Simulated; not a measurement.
# Si2Os2Ho, PBE: a self-consistent calculation at fixed positions

Program: an electronic-structure code (development build), plane waves with its own PAW datasets. The cell is strained, with displaced atoms. It was generated, and needn't be a real material.

## Input

Lengths are in Å, energies in eV and positions fractional. Keys for the starting density, mixing and convergence are left out.

```yaml
crystal:
  lattice:
    - [-0.039149, 4.084961, -0.014388]
    - [4.047405, -0.039149, -0.013071]
    - [2.019444, 2.039766, -4.720371]
  atoms:
    - { symbol: Si, position: [0.377742, 0.374016, 0.225112] }
    - { symbol: Si, position: [0.614997, 0.624169, 0.788584] }
    - { symbol: Os, position: [0.771266, 0.214098, 0.479289] }
    - { symbol: Os, position: [0.275572, 0.776, 0.46905] }
    - { symbol: Ho, position: [0.982164, 0.994349, 0.033336] }
kpoints:
  mp_grid: { grid: [5, 5, 4], shift: [0.0, 0.5, 0.0] }
magnetization:
  spin_polarized: false
scf:
  occupations: { method: fermi_dirac }
  lower_state_search: "off"
hamiltonian:
  pseudopotentials: { kind: paw }
  xc: pbe
basis:
  ecutwfc: 420
```

## Result

- Free energy: -35358.9106 eV per cell, -7071.7821 eV per atom (its zero depends on the PAW datasets)
- Energy extrapolated to zero smearing: -35358.5688 eV per cell
- Valence electrons: 61
- k-points at the start of the run: 51
- Spin: not polarised

Electrons near each atom are the smooth valence density's integral over a sphere (radii in Å: Si 1.40, Os 1.40, Ho 1.40). The spheres may overlap, only waves up to 11 Å⁻¹ are summed, and the values aren't ionic charges.

| Atom | Electrons |
|---|---|
| Si 1 | 4.72 |
| Si 2 | 4.16 |
| Os 3 | 15.25 |
| Os 4 | 15.21 |
| Ho 5 | 19.14 |

Long-wave Fourier components of the smooth valence density, as its integral over the cell times exp(-iG·r), in electrons:

| h k l | d, Å | Re | Im |
|---|---|---|---|
| 0 0 1 | 4.707 | -7.11 | -7.73 |
| 1 0 1 | 3.757 | 12.1 | -1.45 |
| 1 0 0 | 3.737 | 12.5 | 1.71 |
| 0 1 1 | 3.727 | 8.74 | -3.26 |
| 0 1 0 | 3.709 | 17.2 | 0.64 |
| 1 -1 0 | 2.903 | -1.76 | 4.18 |
| 1 1 1 | 2.847 | -1.99 | -1.63 |
| 1 0 2 | 2.497 | 12.4 | -3.41 |
| 0 1 2 | 2.488 | 13.0 | -3.72 |
| 1 0 -1 | 2.480 | 12.3 | 3.51 |
| 0 1 -1 | 2.472 | 8.63 | 3.27 |
| 1 -1 1 | 2.471 | 25.7 | -1.79 |
| 1 -1 -1 | 2.470 | 24.8 | -1.47 |
| 1 1 2 | 2.447 | 25.2 | -0.20 |

This state isn't known to be the ground state.
